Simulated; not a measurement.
# Sr4Sn2S7, a composed functional: a self-consistent calculation at fixed positions

Program: an electronic-structure code (development build), plane waves with its own PAW datasets. The cell is a crystal's, with a point defect. It was generated, and needn't be a real material.

## Input

Lengths are in Å, energies in eV and positions fractional. Keys for the starting density, mixing and convergence are left out.

```yaml
crystal:
  lattice:
    - [-9.838641, -0.030699, 0.154339]
    - [-0.071888, -5.191851, 3.610832]
    - [-0.040161, 5.071414, 3.439383]
  atoms:
    - { symbol: Sr, position: [0.012399, 0.198344, 0.214793] }
    - { symbol: Sr, position: [0.494161, 0.204098, 0.209166] }
    - { symbol: Sr, position: [0.753157, 0.474459, 0.8611] }
    - { symbol: Sr, position: [0.253512, 0.852294, 0.47035] }
    - { symbol: Sn, position: [0.754883, 0.906635, 0.455477] }
    - { symbol: Sn, position: [0.253002, 0.46333, 0.919194] }
    - { symbol: S, position: [0.94497, 0.094867, 0.622377] }
    - { symbol: S, position: [0.061142, 0.65416, 0.077684] }
    - { symbol: S, position: [0.559013, 0.097954, 0.631756] }
    - { symbol: S, position: [0.436618, 0.647473, 0.091257] }
    - { symbol: S, position: [0.754246, 0.511538, 0.377582] }
    - { symbol: S, position: [0.259782, 0.375761, 0.484931] }
    - { symbol: S, position: [0.747478, 0.948491, 0.0809] }
kpoints:
  mp_grid: { grid: [2, 3, 3], shift: [0.0, 0.0, 0.0] }
magnetization:
  spin_polarized: false
scf:
  occupations: { method: fermi_dirac }
  lower_state_search: "off"
hamiltonian:
  pseudopotentials: { kind: paw }
  xc:
    exchange: { pbe: { weight: 1.0, kappa: 0.572, mu: 0.2661 } }
    correlation: pbe
basis:
  ecutwfc: 420
```

## Result

- Free energy: -32733.5127 eV per cell, -2517.9625 eV per atom (its zero depends on the PAW datasets)
- Energy extrapolated to zero smearing: -32733.5123 eV per cell
- Valence electrons: 110
- k-points at the start of the run: 10
- Spin: not polarised

Electrons near each atom are the smooth valence density's integral over a sphere (radii in Å: Sr 1.40, Sn 1.40, S 1.32). The spheres may overlap, only waves up to 11 Å⁻¹ are summed, and the values aren't ionic charges.

| Atom | Electrons |
|---|---|
| Sr 1 | 8.01 |
| Sr 2 | 8.04 |
| Sr 3 | 8.04 |
| Sr 4 | 8.01 |
| Sn 5 | 12.60 |
| Sn 6 | 12.62 |
| S 7 | 5.44 |
| S 8 | 5.46 |
| S 9 | 5.42 |
| S 10 | 5.48 |
| S 11 | 5.38 |
| S 12 | 5.39 |
| S 13 | 5.43 |

Long-wave Fourier components of the smooth valence density, as its integral over the cell times exp(-iG·r), in electrons:

| h k l | d, Å | Re | Im |
|---|---|---|---|
| 1 0 0 | 9.835 | -0.11 | 4.20 |
| 0 1 0 | 5.901 | -1.52 | -5.27 |
| 0 0 1 | 5.718 | -2.37 | -12.2 |
| 0 1 -1 | 5.129 | -25.6 | 5.43 |
| 1 1 0 | 5.127 | -2.41 | 17.0 |
| 1 -1 0 | 4.995 | 3.81 | 15.7 |
| 1 0 1 | 4.992 | 1.38 | -8.89 |
| 2 0 0 | 4.917 | -22.3 | 1.68 |
| 1 0 -1 | 4.896 | -2.16 | -8.95 |
| 1 1 -1 | 4.558 | 1.53 | 2.69 |
| 1 -1 1 | 4.538 | -1.97 | 1.02 |
| 2 1 0 | 3.833 | 11.0 | -16.6 |
| 2 0 1 | 3.771 | 8.98 | -11.8 |
| 2 -1 0 | 3.724 | 12.0 | 14.3 |

This state isn't known to be the ground state.
